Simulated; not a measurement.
# Se4Mn2, HSE06: a self-consistent calculation at fixed positions

Program: an electronic-structure code (development build), plane waves with its own PAW datasets. The cell is a known structure type with other elements put in, then strained and with its atoms displaced. It was generated, and needn't be a real material.

## Input

Lengths are in Å, energies in eV and positions fractional. Keys for the starting density, mixing and convergence are left out.

```yaml
crystal:
  lattice:
    - [3.758956, 0.001296, -0.11546]
    - [0.001296, 3.678448, -0.030169]
    - [-0.235909, -0.061642, 8.129107]
  atoms:
    - { symbol: Se, position: [0.927377, 0.968494, 0.997162] }
    - { symbol: Se, position: [0.56551, 0.37906, 0.99976] }
    - { symbol: Se, position: [0.484379, 0.989501, 0.64986] }
    - { symbol: Se, position: [0.044777, 0.540421, 0.394114] }
    - { symbol: Mn, position: [0.563853, 0.998604, 0.25492], spin: 4.5 }
    - { symbol: Mn, position: [0.998647, 0.541568, 0.743858], spin: 4.5 }
kpoints:
  mp_grid: { grid: [3, 3, 1], shift: [0, 0, 0] }
magnetization:
  spin_polarized: true
scf:
  occupations: { method: fermi_dirac }
hamiltonian:
  pseudopotentials: { kind: paw }
  xc: hse06
basis:
  ecutwfc: 420
```

## Result

The hybrid ran on the mesh above. Its free energy and density were then corrected to a 5×5×3 mesh, by adding the change that a PBE run showed between the two meshes.

- Free energy: -29677.6662 eV per cell, -4946.2777 eV per atom (its zero depends on the PAW datasets)
- Valence electrons: 94
- k-points at the start of the run: 5
- Spin: collinear
- Total spin moment of the cell: about 8.6 μB

Electrons near each atom are the smooth valence density's integral over a sphere (radii in Å: Se 1.40, Mn 1.40). The spheres may overlap, only waves up to 11 Å⁻¹ are summed, and the values aren't ionic charges. The spin moments are the program's own, from other spheres that don't overlap.

| Atom | Electrons | Spin moment, μB |
|---|---|---|
| Se 1 | 15.64 | 0.04 |
| Se 2 | 15.62 | 0.03 |
| Se 3 | 15.07 | -0.17 |
| Se 4 | 14.97 | -0.20 |
| Mn 5 | 13.91 | 4.33 |
| Mn 6 | 13.95 | 4.36 |

Long-wave Fourier components of the smooth valence density, as its integral over the cell times exp(-iG·r), in electrons:

| h k l | d, Å | Re | Im |
|---|---|---|---|
| 0 0 1 | 8.117 | 8.24 | 3.16 |
| 0 0 2 | 4.059 | 0.62 | 0.54 |
| 1 0 0 | 3.754 | 0.26 | 10.3 |
| 0 1 0 | 3.678 | 3.89 | 0.96 |
| 1 0 -1 | 3.487 | -5.46 | 8.21 |
| 0 1 -1 | 3.370 | 6.71 | -3.72 |
| 1 0 1 | 3.332 | 0.72 | 17.6 |
| 0 1 1 | 3.331 | 3.45 | -13.4 |
| 1 0 -2 | 2.842 | 3.13 | -14.2 |
| 0 1 -2 | 2.747 | -1.43 | 10.4 |
| 0 0 3 | 2.706 | 35.9 | -5.50 |
| 0 1 2 | 2.704 | -4.94 | -24.8 |
| 1 0 2 | 2.677 | 5.85 | 22.2 |
| 1 1 0 | 2.627 | -19.0 | 18.9 |

This state isn't known to be the ground state.
